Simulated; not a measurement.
# Cs2Co2Cl6, PBE: a self-consistent calculation at fixed positions

Program: an electronic-structure code (development build), plane waves with its own PAW datasets. The cell is strained, with displaced atoms. It was generated, and needn't be a real material.

## Input

Lengths are in Å, energies in eV and positions fractional. Keys for the starting density, mixing and convergence are left out.

```yaml
crystal:
  lattice:
    - [7.201153, 0.060833, 0.029765]
    - [-3.547894, 6.287987, 0.006204]
    - [0.024928, 0.020392, 6.087387]
  atoms:
    - { symbol: Cs, position: [0.266673, 0.621368, 0.734521] }
    - { symbol: Cs, position: [0.689801, 0.341257, 0.172588] }
    - { symbol: Co, position: [0.996399, 0.981469, 0.006237] }
    - { symbol: Co, position: [0.991911, 0.014403, 0.519852] }
    - { symbol: Cl, position: [0.172712, 0.841809, 0.279313] }
    - { symbol: Cl, position: [0.334261, 0.146614, 0.741534] }
    - { symbol: Cl, position: [0.119478, 0.270071, 0.229759] }
    - { symbol: Cl, position: [0.814666, 0.157678, 0.716291] }
    - { symbol: Cl, position: [0.655282, 0.824297, 0.21393] }
    - { symbol: Cl, position: [0.844213, 0.722927, 0.753757] }
kpoints:
  mp_grid: { grid: [3, 3, 3], shift: [0.5, 0.0, 0.5] }
magnetization:
  spin_polarized: false
scf:
  occupations: { method: fermi_dirac }
  lower_state_search: "off"
hamiltonian:
  pseudopotentials: { kind: paw }
  xc: pbe
basis:
  ecutwfc: 420
```

## Result

- Free energy: -28080.5485 eV per cell, -2808.0549 eV per atom (its zero depends on the PAW datasets)
- Energy extrapolated to zero smearing: -28080.3567 eV per cell
- Valence electrons: 94
- k-points at the start of the run: 14
- Spin: not polarised

Electrons near each atom are the smooth valence density's integral over a sphere (radii in Å: Cs 1.40, Co 1.39, Cl 1.28). The spheres may overlap, only waves up to 11 Å⁻¹ are summed, and the values aren't ionic charges.

| Atom | Electrons |
|---|---|
| Cs 1 | 6.70 |
| Cs 2 | 6.69 |
| Co 3 | 16.33 |
| Co 4 | 16.30 |
| Cl 5 | 6.16 |
| Cl 6 | 6.16 |
| Cl 7 | 6.24 |
| Cl 8 | 6.20 |
| Cl 9 | 6.16 |
| Cl 10 | 6.26 |

Long-wave Fourier components of the smooth valence density, as its integral over the cell times exp(-iG·r), in electrons:

| h k l | d, Å | Re | Im |
|---|---|---|---|
| 0 1 0 | 6.318 | 33.8 | -0.04 |
| 1 0 0 | 6.301 | 34.5 | 1.59 |
| 1 -1 0 | 6.211 | 29.8 | 0.77 |
| 0 0 1 | 6.087 | 2.13 | 2.19 |
| 1 0 1 | 4.401 | -0.41 | 4.43 |
| 0 1 1 | 4.398 | -1.93 | 2.06 |
| 0 1 -1 | 4.369 | -1.54 | 0.84 |
| 1 -1 1 | 4.356 | 1.12 | -3.42 |
| 1 0 -1 | 4.355 | -2.70 | 1.63 |
| 1 -1 -1 | 4.339 | 1.06 | -4.75 |
| 1 1 0 | 3.662 | 26.8 | 1.48 |
| 1 -2 0 | 3.609 | 27.0 | -2.62 |
| 2 -1 0 | 3.600 | 25.2 | 4.09 |
| 0 2 0 | 3.159 | 10.4 | -0.56 |

This state isn't known to be the ground state.
